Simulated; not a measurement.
# Al8Ce4, PBE: a self-consistent calculation at fixed positions

Program: an electronic-structure code (development build), plane waves with its own PAW datasets. The cell matches entry 1540243 of the Crystallography Open Database, at 1.016 times its volume per atom.

## Input

Lengths are in Å, energies in eV and positions fractional. Keys for the starting density, mixing and convergence are left out.

```yaml
crystal:
  lattice:
    - [4.04692041, 4.04692041, 8.09384083]
    - [-4.04692041, 4.04692041, 0.0]
    - [4.04692041, 4.04692041, 0.0]
  atoms:
    - { symbol: Al, position: [0.125, 0.5, 0.625] }
    - { symbol: Al, position: [0.625, 0.0, 0.625] }
    - { symbol: Al, position: [0.375, 0.75, 0.625] }
    - { symbol: Al, position: [0.875, 0.25, 0.625] }
    - { symbol: Al, position: [0.125, 0.5, 0.125] }
    - { symbol: Al, position: [0.625, 0.0, 0.125] }
    - { symbol: Al, position: [0.375, 0.25, 0.625] }
    - { symbol: Al, position: [0.875, 0.75, 0.625] }
    - { symbol: Ce, position: [0.0, 0.0, 0.0] }
    - { symbol: Ce, position: [0.5, 0.5, 0.0] }
    - { symbol: Ce, position: [0.25, 0.0, 0.25] }
    - { symbol: Ce, position: [0.75, 0.5, 0.25] }
kpoints:
  mp_grid: { grid: [3, 3, 4], shift: [0.0, 0.5, 0.0] }
magnetization:
  spin_polarized: true
scf:
  occupations: { method: fermi_dirac }
hamiltonian:
  pseudopotentials: { kind: paw }
  xc: pbe
basis:
  ecutwfc: 420
```

## Result

- Free energy: -30608.2041 eV per cell, -2550.6837 eV per atom (its zero depends on the PAW datasets)
- Energy extrapolated to zero smearing: -30607.7935 eV per cell
- Valence electrons: 72
- k-points at the start of the run: 14
- Spin: collinear
- Total spin moment of the cell: about 3.6 μB

Electrons near each atom are the smooth valence density's integral over a sphere (radii in Å: Al 1.40, Ce 1.40). The spheres may overlap, only waves up to 11 Å⁻¹ are summed, and the values aren't ionic charges. The spin moments are the program's own, from other spheres that don't overlap.

| Atom | Electrons | Spin moment, μB |
|---|---|---|
| Al 1 | 2.06 | 0.00 |
| Al 2 | 2.06 | 0.00 |
| Al 3 | 2.06 | 0.00 |
| Al 4 | 2.06 | 0.00 |
| Al 5 | 2.06 | 0.00 |
| Al 6 | 2.06 | 0.00 |
| Al 7 | 2.06 | 0.00 |
| Al 8 | 2.06 | 0.00 |
| Ce 9 | 9.38 | 0.77 |
| Ce 10 | 9.38 | 0.77 |
| Ce 11 | 9.38 | 0.77 |
| Ce 12 | 9.38 | 0.77 |

Long-wave Fourier components of the smooth valence density, as its integral over the cell times exp(-iG·r), in electrons:

| h k l | d, Å | Re | Im |
|---|---|---|---|
| 0 0 1 | 4.673 | 11.2 | -11.2 |
| 1 1 0 | 4.673 | 11.2 | -11.2 |
| 1 -1 0 | 4.673 | 11.2 | -11.2 |
| 2 0 1 | 4.673 | 11.2 | 11.2 |
| 1 1 -1 | 2.862 | 16.5 | 0.00 |
| 1 -1 -1 | 2.862 | 16.5 | 0.00 |
| 3 1 1 | 2.862 | 16.5 | 0.00 |
| 3 -1 1 | 2.862 | 16.5 | 0.00 |
| 0 2 0 | 2.862 | 16.5 | 0.00 |
| 2 0 2 | 2.862 | 16.5 | 0.00 |
| 2 0 -1 | 2.440 | 6.23 | -6.23 |
| 3 1 0 | 2.440 | 6.22 | 6.22 |
| 3 -1 0 | 2.440 | 6.22 | 6.22 |
| 4 0 1 | 2.440 | 6.23 | -6.23 |

This state isn't known to be the ground state. An open f shell has many self-consistent states, and a run often ends in a higher one.
